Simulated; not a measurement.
# W2Fe2O8, a composed functional +U: a self-consistent calculation at fixed positions

Program: an electronic-structure code (development build), plane waves with its own PAW datasets. The cell is a slab in vacuum. It was generated, and needn't be a real material.

## Input

Lengths are in Å, energies in eV and positions fractional. Keys for the starting density, mixing and convergence are left out.

```yaml
crystal:
  lattice:
    - [5.856692, 0.0, 0.0]
    - [-0.086594, 4.950836, 0.0]
    - [0.0, 0.0, 12.482176]
  atoms:
    - { symbol: W, position: [0.180434, 0.248001, 0.041498], spin: -1.0 }
    - { symbol: W, position: [0.812231, 0.758558, 0.042245], spin: -1.0 }
    - { symbol: Fe, position: [0.317367, 0.737756, 0.237755], spin: 4.0 }
    - { symbol: Fe, position: [0.668731, 0.245496, 0.230797], spin: 4.0 }
    - { symbol: O, position: [0.11117, 0.59295, 0.124779], spin: 0.0 }
    - { symbol: O, position: [0.120702, 0.899648, 0.340834], spin: 0.0 }
    - { symbol: O, position: [0.895774, 0.405729, 0.332906], spin: 0.0 }
    - { symbol: O, position: [0.888597, 0.086175, 0.119378], spin: 0.0 }
    - { symbol: O, position: [0.396743, 0.097263, 0.139239], spin: 0.0 }
    - { symbol: O, position: [0.393937, 0.411732, 0.325747], spin: 0.0 }
    - { symbol: O, position: [0.584234, 0.897989, 0.321825], spin: 0.0 }
    - { symbol: O, position: [0.598044, 0.593262, 0.136279], spin: 0.0 }
kpoints:
  mp_grid: { grid: [3, 4, 1], shift: [0.0, 0.5, 0.0] }
magnetization:
  spin_polarized: true
scf:
  occupations: { method: gaussian, width: 0.2165 }
  lower_state_search: "off"
hamiltonian:
  pseudopotentials: { kind: paw }
  xc:
    exchange: { pbe: { weight: 1.0, kappa: 0.802, mu: 0.1456 } }
    correlation: { pbe: 1.0 }
  hubbard:
    projectors: all-electron-ortho-atomic
    sites: [{ species: W, l: d, u_eff: 1.69 }]
basis:
  ecutwfc: 420
```

## Result

- Free energy: -33924.3721 eV per cell, -2827.0310 eV per atom (its zero depends on the PAW datasets)
- Energy extrapolated to zero smearing: -33924.2874 eV per cell
- Valence electrons: 108
- k-points at the start of the run: 6
- Spin: collinear
- Total spin moment of the cell: about 1.1 μB

Electrons near each atom are the smooth valence density's integral over a sphere (radii in Å: W 1.40, Fe 1.40, O 0.95). The spheres may overlap, only waves up to 11 Å⁻¹ are summed, and the values aren't ionic charges. The spin moments are the program's own, from other spheres that don't overlap.

| Atom | Electrons | Spin moment, μB |
|---|---|---|
| W 1 | 12.32 | -0.97 |
| W 2 | 12.46 | -0.90 |
| Fe 3 | 15.80 | 2.01 |
| Fe 4 | 15.51 | 2.42 |
| O 5 | 5.62 | -0.02 |
| O 6 | 5.24 | 0.73 |
| O 7 | 5.22 | 0.75 |
| O 8 | 5.68 | -0.03 |
| O 9 | 5.62 | 0.05 |
| O 10 | 5.30 | 0.01 |
| O 11 | 5.31 | 0.07 |
| O 12 | 5.63 | 0.05 |

Long-wave Fourier components of the smooth valence density, as the integral over the cell of the density times exp(-iG·r), in electrons:

| h k l | d, Å | Re | Im |
|---|---|---|---|
| 0 0 1 | 12.482 | 33.2 | -75.8 |
| 0 0 2 | 6.241 | -21.4 | -20.8 |
| 1 0 0 | 5.856 | -4.76 | -1.55 |
| 1 0 1 | 5.301 | 5.82 | 13.5 |
| 1 0 -1 | 5.301 | 8.86 | -10.6 |
| 0 1 0 | 4.951 | -0.30 | 0.60 |
| 0 1 1 | 4.602 | 1.37 | 0.05 |
| 0 1 -1 | 4.602 | 0.23 | -1.78 |
| 1 0 2 | 4.270 | 23.4 | 0.18 |
| 1 0 -2 | 4.270 | 19.4 | 2.42 |
| 0 0 3 | 4.161 | 10.2 | -0.80 |
| 0 1 2 | 3.879 | 0.29 | -0.88 |
| 0 1 -2 | 3.879 | 3.08 | 0.05 |
| 1 -1 0 | 3.814 | -6.36 | 1.26 |

This state isn't known to be the ground state.
